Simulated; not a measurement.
# TiNaO2, r2SCAN +U: a self-consistent calculation at fixed positions

Program: an electronic-structure code (development build), plane waves with its own PAW datasets. The cell is a known structure type with other elements put in, then strained and with its atoms displaced. It was generated, and needn't be a real material.

## Input

Lengths are in Å, energies in eV and positions fractional. Keys for the starting density, mixing and convergence are left out.

```yaml
crystal:
  lattice:
    - [1.550918, 2.645864, -0.001968]
    - [-1.548971, 2.64474, -0.004463]
    - [-1.544685, 0.87386, 6.053467]
  atoms:
    - { symbol: Ti, position: [0.023678, 0.974059, 0.998094] }
    - { symbol: Na, position: [0.502188, 0.002636, 0.499001] }
    - { symbol: O, position: [0.254037, 0.453488, 0.821831] }
    - { symbol: O, position: [0.733945, 0.544131, 0.180053] }
  symmetry: { detect: false, time_reversal: true }
kpoints:
  mp_grid: { grid: [7, 7, 3], shift: [0.0, 0.5, 0.0] }
magnetization:
  spin_polarized: true
scf:
  occupations: { method: fermi_dirac }
  lower_state_search: "off"
hamiltonian:
  pseudopotentials: { kind: paw }
  xc: r2scan
  hubbard:
    projectors: all-electron-ortho-atomic
    sites: [{ species: Ti, l: d, u_eff: 1.07 }]
basis:
  ecutwfc: 500
```

## Result

- Free energy: -5134.4978 eV per cell, -1283.6244 eV per atom (its zero depends on the PAW datasets)
- Energy extrapolated to zero smearing: -5134.4952 eV per cell
- Valence electrons: 33
- k-points at the start of the run: 74
- Spin: collinear
- Total spin moment of the cell: about 1.0 μB

Electrons near each atom are the smooth valence density's integral over a sphere (radii in Å: Ti 1.40, Na 1.40, O 0.95). The spheres may overlap, only waves up to 11 Å⁻¹ are summed, and the values aren't ionic charges. The spin moments are the program's own, from other spheres that don't overlap.

| Atom | Electrons | Spin moment, μB |
|---|---|---|
| Ti 1 | 11.36 | 0.69 |
| Na 2 | 8.24 | 0.00 |
| O 3 | 5.75 | 0.00 |
| O 4 | 5.73 | 0.00 |

Eigenvalues of the Hubbard occupation matrices (spin up; spin down):

- Ti 1 3d: 0.14 0.14 0.22 0.24 0.93; 0.08 0.10 0.10 0.20 0.22

Long-wave Fourier components of the smooth valence density, as its integral over the cell times exp(-iG·r), in electrons:

| h k l | d, Å | Re | Im |
|---|---|---|---|
| 0 0 1 | 6.056 | 7.10 | 0.03 |
| 0 0 2 | 3.028 | 7.98 | 0.33 |
| 1 0 0 | 2.647 | -0.35 | -0.91 |
| 0 1 1 | 2.644 | -1.17 | 1.21 |
| 1 1 0 | 2.619 | -1.57 | 0.20 |
| 0 1 0 | 2.567 | 4.75 | 0.88 |
| 1 0 -1 | 2.566 | 5.00 | -1.49 |
| 1 1 1 | 2.538 | 4.71 | -0.29 |
| 1 0 1 | 2.305 | 17.9 | -0.61 |
| 0 1 2 | 2.301 | 17.5 | 1.01 |
| 1 1 -1 | 2.288 | 17.3 | 0.09 |
| 0 1 -1 | 2.156 | -4.86 | 0.88 |
| 1 0 -2 | 2.154 | -5.36 | -1.01 |
| 1 1 2 | 2.136 | -4.47 | 0.16 |

This state isn't known to be the ground state.
